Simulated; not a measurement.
# LuGe2O4Br, a composed functional: a self-consistent calculation at fixed positions

Program: an electronic-structure code (development build), plane waves with its own PAW datasets. The cell is a known structure type with other elements put in, at an estimated volume. It was generated, and needn't be a real material.

## Input

Lengths are in Å, energies in eV and positions fractional. Keys for the starting density, mixing and convergence are left out.

```yaml
crystal:
  lattice:
    - [3.632402, 0.0, 0.0]
    - [0.0, 3.632402, 0.0]
    - [0.0, 0.0, 8.625157]
  atoms:
    - { symbol: Lu, position: [0.0, 0.0, 0.0] }
    - { symbol: Ge, position: [0.5, 0.5, 0.7293] }
    - { symbol: Ge, position: [0.5, 0.5, 0.2707] }
    - { symbol: O, position: [0.5, 0.0, 0.854] }
    - { symbol: O, position: [0.0, 0.5, 0.854] }
    - { symbol: O, position: [0.5, 0.0, 0.146] }
    - { symbol: O, position: [0.0, 0.5, 0.146] }
    - { symbol: Br, position: [0.0, 0.0, 0.5] }
kpoints:
  mp_grid: { grid: [5, 5, 2], shift: [0.5, 0.5, 0.0] }
magnetization:
  spin_polarized: false
scf:
  occupations: { method: fermi_dirac, width: 0.0193 }
  lower_state_search: "off"
hamiltonian:
  pseudopotentials: { kind: paw }
  xc: { exchange: r2scan, correlation: pbe }
basis:
  ecutwfc: 500
```

## Result

- Free energy: -28416.2372 eV per cell, -3552.0296 eV per atom (its zero depends on the PAW datasets)
- Energy extrapolated to zero smearing: -28416.2359 eV per cell
- Valence electrons: 84
- k-points at the start of the run: 12
- Spin: not polarised

Electrons near each atom are the smooth valence density's integral over a sphere (radii in Å: Lu 1.40, Ge 1.40, O 0.95, Br 1.40). The spheres may overlap, only waves up to 11 Å⁻¹ are summed, and the values aren't ionic charges.

| Atom | Electrons |
|---|---|
| Lu 1 | 23.25 |
| Ge 2 | 12.71 |
| Ge 3 | 12.71 |
| O 4 | 5.76 |
| O 5 | 5.76 |
| O 6 | 5.76 |
| O 7 | 5.76 |
| Br 8 | 6.07 |

Long-wave Fourier components of the smooth valence density, as its integral over the cell times exp(-iG·r), in electrons:

| h k l | d, Å | Re | Im |
|---|---|---|---|
| 0 0 1 | 8.625 | 28.0 | 0.00 |
| 0 0 2 | 4.313 | -2.29 | 0.00 |
| 0 1 0 | 3.632 | 2.02 | 0.00 |
| 1 0 0 | 3.632 | 2.02 | 0.00 |
| 0 1 1 | 3.348 | 17.6 | 0.00 |
| 0 1 -1 | 3.348 | 17.6 | 0.00 |
| 1 0 1 | 3.348 | 17.6 | 0.00 |
| 1 0 -1 | 3.348 | 17.6 | 0.00 |
| 0 0 3 | 2.875 | 5.03 | 0.00 |
| 0 1 2 | 2.778 | 36.5 | 0.00 |
| 0 1 -2 | 2.778 | 36.5 | 0.00 |
| 1 0 2 | 2.778 | 36.5 | 0.00 |
| 1 0 -2 | 2.778 | 36.5 | 0.00 |
| 1 1 0 | 2.568 | 18.9 | 0.00 |

This state isn't known to be the ground state.
